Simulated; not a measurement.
# NiCa2C2, PBE: a self-consistent calculation at fixed positions

Program: an electronic-structure code (development build), plane waves with its own PAW datasets. The cell is a known structure type with other elements put in, then strained and with its atoms displaced. It was generated, and needn't be a real material.

## Input

Lengths are in Å, energies in eV and positions fractional. Keys for the starting density, mixing and convergence are left out.

```yaml
crystal:
  lattice:
    - [0.013304, 3.572811, -0.015912]
    - [3.498276, 0.013304, 0.018378]
    - [1.724421, 1.820219, -6.024226]
  atoms:
    - { symbol: Ni, position: [0.99623, 0.956308, 0.012209] }
    - { symbol: Ca, position: [0.324764, 0.371811, 0.29565] }
    - { symbol: Ca, position: [0.640593, 0.653356, 0.671045] }
    - { symbol: C, position: [0.128638, 0.171953, 0.69668] }
    - { symbol: C, position: [0.822805, 0.847469, 0.277966] }
kpoints:
  mp_grid: { grid: [5, 5, 3], shift: [0.0, 0.5, 0.0] }
magnetization:
  spin_polarized: false
scf:
  occupations: { method: fermi_dirac, width: 0.0146 }
  lower_state_search: "off"
hamiltonian:
  pseudopotentials: { kind: paw }
  xc: pbe
basis:
  ecutwfc: 420
```

## Result

- Free energy: -9972.0754 eV per cell, -1994.4151 eV per atom (its zero depends on the PAW datasets)
- Energy extrapolated to zero smearing: -9972.0742 eV per cell
- Valence electrons: 46
- k-points at the start of the run: 38
- Spin: not polarised

Electrons near each atom are the smooth valence density's integral over a sphere (radii in Å: Ni 1.38, Ca 1.40, C 1.06). The spheres may overlap, only waves up to 11 Å⁻¹ are summed, and the values aren't ionic charges.

| Atom | Electrons |
|---|---|
| Ni 1 | 18.45 |
| Ca 2 | 8.75 |
| Ca 3 | 8.75 |
| C 4 | 3.61 |
| C 5 | 4.04 |

Long-wave Fourier components of the smooth valence density, as its integral over the cell times exp(-iG·r), in electrons:

| h k l | d, Å | Re | Im |
|---|---|---|---|
| 0 0 1 | 6.025 | 8.41 | -2.06 |
| 1 0 1 | 3.434 | 10.9 | -1.46 |
| 1 0 0 | 3.417 | 10.6 | 0.07 |
| 0 1 0 | 3.369 | 8.70 | 4.35 |
| 0 1 1 | 3.350 | 11.9 | 2.72 |
| 0 0 2 | 3.013 | 1.40 | -4.49 |
| 1 0 2 | 2.682 | 18.6 | 0.28 |
| 1 0 -1 | 2.658 | 18.8 | 1.07 |
| 0 1 -1 | 2.652 | 17.6 | 3.18 |
| 0 1 2 | 2.624 | 18.9 | 2.45 |
| 1 1 1 | 2.509 | 25.1 | 4.61 |
| 1 -1 0 | 2.490 | 24.7 | -0.43 |
| 1 1 0 | 2.317 | 7.00 | 3.27 |
| 1 1 2 | 2.315 | 7.19 | 0.56 |

This state isn't known to be the ground state.
